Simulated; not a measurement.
# S8Cu4La4, PBE: a self-consistent calculation at fixed positions

Program: an electronic-structure code (development build), plane waves with its own PAW datasets. The cell is disordered. It was generated, and needn't be a real material.

## Input

Lengths are in Å, energies in eV and positions fractional. Keys for the starting density, mixing and convergence are left out.

```yaml
crystal:
  lattice:
    - [7.821696, 0.497621, -0.249369]
    - [-0.673424, 6.884822, -1.255953]
    - [0.252981, 0.207412, 7.001343]
  atoms:
    - { symbol: S, position: [0.486265, 0.475649, 0.33251] }
    - { symbol: S, position: [0.258424, 0.322176, 0.133679] }
    - { symbol: S, position: [0.705465, 0.246627, 0.305561] }
    - { symbol: S, position: [0.136255, 0.20215, 0.822802] }
    - { symbol: S, position: [0.445702, 0.114542, 0.820657] }
    - { symbol: S, position: [0.763989, 0.714131, 0.398674] }
    - { symbol: S, position: [0.140489, 0.856205, 0.771299] }
    - { symbol: S, position: [0.849522, 0.040462, 0.498685] }
    - { symbol: Cu, position: [0.406162, 0.823359, 0.55274] }
    - { symbol: Cu, position: [0.22786, 0.053912, 0.345163] }
    - { symbol: Cu, position: [0.682442, 0.594697, 0.712684] }
    - { symbol: Cu, position: [0.387043, 0.40427, 0.663954] }
    - { symbol: La, position: [0.95761, 0.553282, 0.034129] }
    - { symbol: La, position: [0.800902, 0.012922, 0.925038] }
    - { symbol: La, position: [0.407104, 0.73493, 0.038694] }
    - { symbol: La, position: [0.020717, 0.432393, 0.5109] }
kpoints:
  mp_grid: { grid: [3, 3, 3], shift: [0.5, 0.5, 0.0] }
magnetization:
  spin_polarized: false
scf:
  occupations: { method: fermi_dirac }
  lower_state_search: "off"
hamiltonian:
  pseudopotentials: { kind: paw }
  xc: pbe
basis:
  ecutwfc: 420
```

## Result

- Free energy: -58721.8871 eV per cell, -3670.1179 eV per atom (its zero depends on the PAW datasets)
- Energy extrapolated to zero smearing: -58721.7279 eV per cell
- Valence electrons: 168
- k-points at the start of the run: 14
- Spin: not polarised

Electrons near each atom are the smooth valence density's integral over a sphere (radii in Å: S 1.32, Cu 1.40, La 1.40). The spheres may overlap, only waves up to 11 Å⁻¹ are summed, and the values aren't ionic charges.

| Atom | Electrons |
|---|---|
| S 1 | 5.25 |
| S 2 | 5.26 |
| S 3 | 5.22 |
| S 4 | 5.32 |
| S 5 | 5.24 |
| S 6 | 5.24 |
| S 7 | 5.26 |
| S 8 | 5.21 |
| Cu 9 | 18.14 |
| Cu 10 | 18.14 |
| Cu 11 | 18.32 |
| Cu 12 | 18.26 |
| La 13 | 8.20 |
| La 14 | 8.17 |
| La 15 | 8.12 |
| La 16 | 8.19 |

Long-wave Fourier components of the smooth valence density, as its integral over the cell times exp(-iG·r), in electrons:

| h k l | d, Å | Re | Im |
|---|---|---|---|
| 1 0 0 | 7.838 | -22.3 | -19.5 |
| 0 1 0 | 6.946 | -7.84 | 6.19 |
| 0 0 1 | 6.926 | -29.4 | 22.8 |
| 0 1 -1 | 5.329 | 10.0 | 16.9 |
| 1 -1 0 | 5.270 | 21.6 | -3.94 |
| 1 0 1 | 5.195 | 6.25 | -4.88 |
| 1 0 -1 | 5.186 | 24.9 | 28.0 |
| 1 1 0 | 5.130 | -4.89 | -30.0 |
| 0 1 1 | 4.568 | -10.9 | -22.9 |
| 1 -1 1 | 4.453 | -11.4 | 18.0 |
| 1 1 -1 | 4.362 | 1.67 | 18.3 |
| 1 -1 -1 | 3.975 | 0.03 | -11.6 |
| 2 0 0 | 3.919 | -15.6 | 22.6 |
| 1 1 1 | 3.918 | -8.01 | 21.9 |

This state isn't known to be the ground state.
